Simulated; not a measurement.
# OTa, a composed functional: a self-consistent calculation at fixed positions

Program: an electronic-structure code (development build), plane waves with its own PAW datasets. The cell matches entry 1538733 of the Crystallography Open Database, at 0.966 times its volume per atom.

## Input

Lengths are in Å, energies in eV and positions fractional. Keys for the starting density, mixing and convergence are left out.

```yaml
crystal:
  lattice:
    - [0.0, 2.16451007, 2.16451007]
    - [2.16451007, 0.0, 2.16451007]
    - [2.16451007, 2.16451007, 0.0]
  atoms:
    - { symbol: O, position: [0.0, 0.0, 0.0] }
    - { symbol: Ta, position: [0.5, 0.5, 0.5] }
kpoints:
  mp_grid: { grid: [7, 7, 7], shift: [0.0, 0.0, 0.0] }
magnetization:
  spin_polarized: false
scf:
  occupations: { method: fermi_dirac }
  lower_state_search: "off"
hamiltonian:
  pseudopotentials: { kind: paw }
  xc: { exchange: { rpw86: 0.21, rpbe: 0.79 }, correlation: pbe }
basis:
  ecutwfc: 420
```

## Result

- Free energy: -10526.0942 eV per cell, -5263.0471 eV per atom (its zero depends on the PAW datasets)
- Energy extrapolated to zero smearing: -10526.0644 eV per cell
- Valence electrons: 19
- k-points at the start of the run: 20
- Spin: not polarised

Electrons near each atom are the smooth valence density's integral over a sphere (radii in Å: O 0.95, Ta 1.40). The spheres may overlap, only waves up to 11 Å⁻¹ are summed, and the values aren't ionic charges.

| Atom | Electrons |
|---|---|
| O 1 | 5.90 |
| Ta 2 | 11.74 |

Long-wave Fourier components of the smooth valence density, as its integral over the cell times exp(-iG·r), in electrons:

| h k l | d, Å | Re | Im |
|---|---|---|---|
| 0 0 1 | 2.499 | -1.36 | 0.00 |
| 0 1 0 | 2.499 | -1.36 | 0.00 |
| 1 0 0 | 2.499 | -1.36 | 0.00 |
| 1 1 1 | 2.499 | -1.36 | 0.00 |
| 0 1 1 | 2.164 | 7.33 | 0.00 |
| 1 0 1 | 2.164 | 7.33 | 0.00 |
| 1 1 0 | 2.164 | 7.33 | 0.00 |
| 1 2 1 | 1.530 | 3.64 | 0.00 |
| 2 1 1 | 1.530 | 3.64 | 0.00 |
| 0 1 -1 | 1.530 | 3.64 | 0.00 |
| 1 0 -1 | 1.530 | 3.64 | 0.00 |
| 1 1 2 | 1.530 | 3.64 | 0.00 |
| 1 -1 0 | 1.530 | 3.64 | 0.00 |
| 0 1 2 | 1.305 | 0.53 | 0.00 |

This state isn't known to be the ground state.
